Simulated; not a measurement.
# F4Cu4O4H4, LDA: a self-consistent calculation at fixed positions

Program: an electronic-structure code (development build), plane waves with its own PAW datasets. The cell matches entry 8103809 of the Crystallography Open Database, at 1.034 times its volume per atom.

## Input

Lengths are in Å, energies in eV and positions fractional. Keys for the starting density, mixing and convergence are left out.

```yaml
crystal:
  lattice:
    - [5.35960829, 0.0, 0.0]
    - [0.0, 6.44649357, 0.0]
    - [-1.99623924, 0.0, 4.72576712]
  symmetry: { detect: false, time_reversal: true }
  atoms:
    - { symbol: F, position: [0.3721, 0.38357, 0.7381] }
    - { symbol: F, position: [0.1279, 0.88357, 0.2619] }
    - { symbol: F, position: [0.6279, 0.61643, 0.2619] }
    - { symbol: F, position: [0.8721, 0.11643, 0.7381] }
    - { symbol: Cu, position: [0.25725, 0.1225, 0.99112], spin: 1.0 }
    - { symbol: Cu, position: [0.24275, 0.6225, 0.00888], spin: 1.0 }
    - { symbol: Cu, position: [0.74275, 0.8775, 0.00888], spin: 1.0 }
    - { symbol: Cu, position: [0.75725, 0.3775, 0.99112], spin: 1.0 }
    - { symbol: O, position: [0.1611, 0.36452, 0.1783] }
    - { symbol: O, position: [0.3389, 0.86452, 0.8217] }
    - { symbol: O, position: [0.8389, 0.63548, 0.8217] }
    - { symbol: O, position: [0.6611, 0.13548, 0.1783] }
    - { symbol: H, position: [0.198, 0.369, 0.337] }
    - { symbol: H, position: [0.302, 0.869, 0.663] }
    - { symbol: H, position: [0.802, 0.631, 0.663] }
    - { symbol: H, position: [0.698, 0.131, 0.337] }
kpoints:
  mp_grid: { grid: [4, 3, 4], shift: [0.5, 0.0, 0.0] }
magnetization:
  spin_polarized: true
scf:
  occupations: { method: fermi_dirac }
  lower_state_search: standard
hamiltonian:
  pseudopotentials: { kind: paw }
  xc: lda
basis:
  ecutwfc: 420
```

## Result

- Free energy: -31668.9544 eV per cell, -1979.3096 eV per atom (its zero depends on the PAW datasets)
- Energy extrapolated to zero smearing: -31668.8913 eV per cell
- Valence electrons: 132
- k-points at the start of the run: 24
- Spin: collinear
- Total spin moment of the cell: about 0.0 μB

Electrons near each atom are the smooth valence density's integral over a sphere (radii in Å: F 0.96, Cu 1.40, O 0.95, H 0.66). The spheres may overlap, only waves up to 11 Å⁻¹ are summed, and the values aren't ionic charges. The spin moments are the program's own, from other spheres that don't overlap.

| Atom | Electrons | Spin moment, μB |
|---|---|---|
| F 1 | 6.64 | 0.07 |
| F 2 | 6.64 | -0.07 |
| F 3 | 6.64 | -0.07 |
| F 4 | 6.64 | 0.07 |
| Cu 5 | 18.77 | 0.58 |
| Cu 6 | 18.77 | -0.59 |
| Cu 7 | 18.77 | -0.58 |
| Cu 8 | 18.77 | 0.58 |
| O 9 | 6.03 | 0.02 |
| O 10 | 6.03 | -0.02 |
| O 11 | 6.03 | -0.02 |
| O 12 | 6.03 | 0.02 |
| H 13 | 1.78 | 0.00 |
| H 14 | 1.78 | 0.00 |
| H 15 | 1.78 | 0.00 |
| H 16 | 1.78 | 0.00 |

Long-wave Fourier components of the smooth valence density, as its integral over the cell times exp(-iG·r), in electrons:

| h k l | d, Å | Re | Im |
|---|---|---|---|
| 0 0 1 | 4.726 | 72.6 | 0.00 |
| 1 1 0 | 3.920 | 2.91 | 0.00 |
| 1 -1 0 | 3.920 | 2.91 | 0.00 |
| 0 1 1 | 3.811 | 3.36 | 0.00 |
| 0 1 -1 | 3.811 | -3.36 | 0.00 |
| 1 1 -1 | 3.615 | -6.72 | 0.00 |
| 1 -1 -1 | 3.615 | -6.72 | 0.00 |
| 0 2 0 | 3.223 | 1.69 | 0.00 |
| 1 2 0 | 2.699 | -24.4 | 0.00 |
| 1 -2 0 | 2.699 | 24.4 | 0.00 |
| 0 2 1 | 2.663 | 0.69 | 0.00 |
| 0 2 -1 | 2.663 | 0.69 | 0.00 |
| 2 0 -1 | 2.652 | -21.7 | 0.00 |
| 1 1 1 | 2.642 | -4.35 | 0.00 |

This state isn't known to be the ground state.
